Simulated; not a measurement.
# Au3LuB, a composed functional: a self-consistent calculation at fixed positions

Program: an electronic-structure code (development build), plane waves with its own PAW datasets. The cell is a known structure type with other elements put in, then strained and with its atoms displaced. It was generated, and needn't be a real material.

## Input

Lengths are in Å, energies in eV and positions fractional. Keys for the starting density, mixing and convergence are left out.

```yaml
crystal:
  lattice:
    - [4.276372, -0.097548, 0.113906]
    - [-0.097548, 4.416385, 0.162308]
    - [0.113906, 0.162308, 4.19441]
  atoms:
    - { symbol: Au, position: [0.974483, 0.487323, 0.506131] }
    - { symbol: Au, position: [0.50075, 0.0023, 0.498266] }
    - { symbol: Au, position: [0.500078, 0.479816, 0.988912] }
    - { symbol: Lu, position: [0.986943, 0.992882, 0.985023] }
    - { symbol: B, position: [0.487022, 0.504004, 0.496914] }
kpoints:
  mp_grid: { grid: [4, 4, 4], shift: [0.0, 0.5, 0.0] }
magnetization:
  spin_polarized: false
scf:
  occupations: { method: fermi_dirac, width: 0.0148 }
  lower_state_search: "off"
hamiltonian:
  pseudopotentials: { kind: paw }
  xc:
    exchange: { pbe: { weight: 1.0, kappa: 1.173, mu: 0.1078 } }
    correlation: pbesol
basis:
  ecutwfc: 420
```

## Result

- Free energy: -53691.6144 eV per cell, -10738.3229 eV per atom (its zero depends on the PAW datasets)
- Energy extrapolated to zero smearing: -53691.6133 eV per cell
- Valence electrons: 85
- k-points at the start of the run: 32
- Spin: not polarised

Electrons near each atom are the smooth valence density's integral over a sphere (radii in Å: Au 1.40, Lu 1.40, B 1.15). The spheres may overlap, only waves up to 11 Å⁻¹ are summed, and the values aren't ionic charges.

| Atom | Electrons |
|---|---|
| Au 1 | 18.18 |
| Au 2 | 18.12 |
| Au 3 | 18.22 |
| Lu 4 | 22.88 |
| B 5 | 3.35 |

Long-wave Fourier components of the smooth valence density, as its integral over the cell times exp(-iG·r), in electrons:

| h k l | d, Å | Re | Im |
|---|---|---|---|
| 0 1 0 | 4.403 | 3.55 | -2.34 |
| 1 0 0 | 4.268 | 3.16 | 3.93 |
| 0 0 1 | 4.181 | 3.32 | 3.28 |
| 0 1 1 | 3.156 | 6.96 | 0.58 |
| 1 -1 0 | 3.141 | 6.80 | -1.79 |
| 1 0 1 | 3.074 | 6.67 | 1.01 |
| 1 1 0 | 2.994 | 6.86 | 1.15 |
| 0 1 -1 | 2.921 | 6.61 | 0.07 |
| 1 0 -1 | 2.906 | 6.93 | -1.75 |
| 1 1 1 | 2.547 | 43.3 | 7.13 |
| 1 -1 -1 | 2.528 | 43.4 | -1.73 |
| 1 -1 1 | 2.495 | 43.0 | 1.91 |
| 1 1 -1 | 2.334 | 39.8 | 3.12 |
| 0 2 0 | 2.201 | 38.5 | 4.31 |

This state isn't known to be the ground state.
